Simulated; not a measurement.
# S2Ni2, r2SCAN: a self-consistent calculation at fixed positions

Program: an electronic-structure code (development build), plane waves with its own PAW datasets. The cell is a known structure type with other elements put in, at an estimated volume. It was generated, and needn't be a real material.

## Input

Lengths are in Å, energies in eV and positions fractional. Keys for the starting density, mixing and convergence are left out.

```yaml
crystal:
  lattice:
    - [1.913736, 3.314686, 0.0]
    - [-1.913736, 3.314686, 0.0]
    - [0.0, 0.0, 6.357015]
  atoms:
    - { symbol: S, position: [0.3333, 0.3334, 0.25] }
    - { symbol: S, position: [0.6666, 0.6667, 0.75] }
    - { symbol: Ni, position: [0.0, 0.0, 0.0] }
    - { symbol: Ni, position: [0.0, 0.0, 0.5] }
kpoints:
  mp_grid: { grid: [5, 5, 3], shift: [0.0, 0.0, 0.5] }
magnetization:
  spin_polarized: false
scf:
  occupations: { method: fermi_dirac }
  lower_state_search: "off"
hamiltonian:
  pseudopotentials: { kind: paw }
  xc: r2scan
basis:
  ecutwfc: 500
```

## Result

- Free energy: -13500.6069 eV per cell, -3375.1517 eV per atom (its zero depends on the PAW datasets)
- Energy extrapolated to zero smearing: -13500.5136 eV per cell
- Valence electrons: 48
- k-points at the start of the run: 18
- Spin: not polarised

Electrons near each atom are the smooth valence density's integral over a sphere (radii in Å: S 1.32, Ni 1.38). The spheres may overlap, only waves up to 11 Å⁻¹ are summed, and the values aren't ionic charges.

| Atom | Electrons |
|---|---|
| S 1 | 5.07 |
| S 2 | 5.07 |
| Ni 3 | 16.94 |
| Ni 4 | 16.94 |

Long-wave Fourier components of the smooth valence density, as its integral over the cell times exp(-iG·r), in electrons:

| h k l | d, Å | Re | Im |
|---|---|---|---|
| 0 1 0 | 3.315 | 25.2 | 0.00 |
| 1 0 0 | 3.315 | 25.2 | 0.00 |
| 1 1 0 | 3.315 | 25.2 | 0.00 |
| 0 0 2 | 3.179 | 22.1 | 0.00 |
| 0 1 1 | 2.939 | -4.25 | 0.00 |
| 0 1 -1 | 2.939 | 4.25 | 0.00 |
| 1 0 1 | 2.939 | -4.25 | 0.00 |
| 1 0 -1 | 2.939 | 4.25 | 0.00 |
| 1 1 1 | 2.939 | 4.25 | 0.00 |
| 1 1 -1 | 2.939 | -4.25 | 0.00 |
| 0 1 2 | 2.294 | 24.6 | 0.00 |
| 0 1 -2 | 2.294 | 24.6 | 0.00 |
| 1 0 2 | 2.294 | 24.6 | 0.00 |
| 1 0 -2 | 2.294 | 24.6 | 0.00 |

This state isn't known to be the ground state.
